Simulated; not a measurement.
# Pb3Dy, a composed functional: a self-consistent calculation at fixed positions

Program: an electronic-structure code (development build), plane waves with its own PAW datasets. The cell is a known structure type with other elements put in, at an estimated volume. It was generated, and needn't be a real material.

## Input

Lengths are in Å, energies in eV and positions fractional. Keys for the starting density, mixing and convergence are left out.

```yaml
crystal:
  lattice:
    - [4.868134, 0.0, 0.0]
    - [0.0, 4.868134, 0.0]
    - [0.0, 0.0, 4.868134]
  atoms:
    - { symbol: Pb, position: [0.0, 0.5, 0.5] }
    - { symbol: Pb, position: [0.5, 0.0, 0.5] }
    - { symbol: Pb, position: [0.5, 0.5, 0.0] }
    - { symbol: Dy, position: [0.0, 0.0, 0.0] }
kpoints:
  mp_grid: { grid: [4, 4, 4], shift: [0.5, 0.5, 0.5] }
magnetization:
  spin_polarized: false
scf:
  occupations: { method: methfessel_paxton, width: 0.1328 }
  lower_state_search: "off"
hamiltonian:
  pseudopotentials: { kind: paw }
  xc: { exchange: { pbe: 0.47, rpw86: 0.53 }, correlation: pbe }
basis:
  ecutwfc: 420
```

## Result

- Free energy: -46490.3766 eV per cell, -11622.5941 eV per atom (its zero depends on the PAW datasets)
- Energy extrapolated to zero smearing: -46490.3604 eV per cell
- Valence electrons: 62
- k-points at the start of the run: 4
- Spin: not polarised

Electrons near each atom are the smooth valence density's integral over a sphere (radii in Å: Pb 1.40, Dy 1.40). The spheres may overlap, only waves up to 11 Å⁻¹ are summed, and the values aren't ionic charges.

| Atom | Electrons |
|---|---|
| Pb 1 | 12.05 |
| Pb 2 | 12.05 |
| Pb 3 | 12.05 |
| Dy 4 | 17.86 |

Long-wave Fourier components of the smooth valence density, as its integral over the cell times exp(-iG·r), in electrons:

| h k l | d, Å | Re | Im |
|---|---|---|---|
| 0 0 1 | 4.868 | 5.55 | 0.00 |
| 0 1 0 | 4.868 | 5.55 | 0.00 |
| 1 0 0 | 4.868 | 5.55 | 0.00 |
| 0 1 1 | 3.442 | 5.26 | 0.00 |
| 0 1 -1 | 3.442 | 5.26 | 0.00 |
| 1 0 1 | 3.442 | 5.26 | 0.00 |
| 1 0 -1 | 3.442 | 5.26 | 0.00 |
| 1 1 0 | 3.442 | 5.26 | 0.00 |
| 1 -1 0 | 3.442 | 5.26 | 0.00 |
| 1 1 1 | 2.811 | 32.9 | 0.00 |
| 1 1 -1 | 2.811 | 32.9 | 0.00 |
| 1 -1 1 | 2.811 | 32.9 | 0.00 |
| 1 -1 -1 | 2.811 | 32.9 | 0.00 |
| 0 0 2 | 2.434 | 28.1 | 0.00 |

A later search on this cell and these settings reached a state 20 meV per atom lower, so the state above isn't the ground state.
